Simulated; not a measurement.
# TlCs2F6Bi, PBE: a self-consistent calculation at fixed positions

Program: an electronic-structure code (development build), plane waves with its own PAW datasets. The cell is strained, with displaced atoms. It was generated, and needn't be a real material.

## Input

Lengths are in Å, energies in eV and positions fractional. Keys for the starting density, mixing and convergence are left out.

```yaml
crystal:
  lattice:
    - [0.019368, 4.788857, 4.76895]
    - [4.844114, 0.028989, 4.759328]
    - [4.918421, 4.853543, -0.045319]
  atoms:
    - { symbol: Tl, position: [0.524864, 0.459959, 0.507913] }
    - { symbol: Cs, position: [0.218265, 0.215512, 0.298227] }
    - { symbol: Cs, position: [0.720338, 0.753618, 0.746331] }
    - { symbol: F, position: [0.79478, 0.249239, 0.240148] }
    - { symbol: F, position: [0.258964, 0.766091, 0.200377] }
    - { symbol: F, position: [0.201279, 0.801816, 0.766405] }
    - { symbol: F, position: [0.7492, 0.201033, 0.7916] }
    - { symbol: F, position: [0.199641, 0.205765, 0.827019] }
    - { symbol: F, position: [0.76457, 0.78787, 0.226636] }
    - { symbol: Bi, position: [0.07525, 0.941487, 0.993718] }
kpoints:
  mp_grid: { grid: [3, 3, 3], shift: [0.0, 0.0, 0.0] }
magnetization:
  spin_polarized: false
scf:
  occupations: { method: fermi_dirac }
  lower_state_search: "off"
hamiltonian:
  pseudopotentials: { kind: paw }
  xc: pbe
basis:
  ecutwfc: 420
```

## Result

- Free energy: -40036.5328 eV per cell, -4003.6533 eV per atom (its zero depends on the PAW datasets)
- Energy extrapolated to zero smearing: -40036.5328 eV per cell
- Valence electrons: 88
- k-points at the start of the run: 14
- Spin: not polarised

Electrons near each atom are the smooth valence density's integral over a sphere (radii in Å: Tl 1.40, Cs 1.40, F 0.96, Bi 1.40). The spheres may overlap, only waves up to 11 Å⁻¹ are summed, and the values aren't ionic charges.

| Atom | Electrons |
|---|---|
| Tl 1 | 11.20 |
| Cs 2 | 6.68 |
| Cs 3 | 6.68 |
| F 4 | 6.66 |
| F 5 | 6.81 |
| F 6 | 6.82 |
| F 7 | 6.66 |
| F 8 | 6.78 |
| F 9 | 6.67 |
| Bi 10 | 13.56 |

Long-wave Fourier components of the smooth valence density, as its integral over the cell times exp(-iG·r), in electrons:

| h k l | d, Å | Re | Im |
|---|---|---|---|
| 0 0 1 | 5.638 | 8.29 | 0.54 |
| 1 1 1 | 5.567 | 3.74 | -0.96 |
| 1 0 0 | 5.538 | 6.36 | -3.05 |
| 0 1 0 | 5.524 | 10.6 | 1.62 |
| 0 1 1 | 4.871 | 22.1 | 8.73 |
| 1 0 1 | 4.806 | 21.7 | -7.95 |
| 1 1 0 | 4.787 | 24.0 | -5.75 |
| 1 1 2 | 3.454 | 13.1 | -1.81 |
| 1 0 -1 | 3.433 | 13.1 | -6.28 |
| 0 1 -1 | 3.404 | 14.4 | 2.57 |
| 1 2 1 | 3.395 | 12.7 | 13.0 |
| 1 -1 0 | 3.388 | 10.3 | -7.98 |
| 2 1 1 | 3.379 | 10.6 | -6.19 |
| 0 1 2 | 2.956 | 5.65 | 2.24 |

This state isn't known to be the ground state.
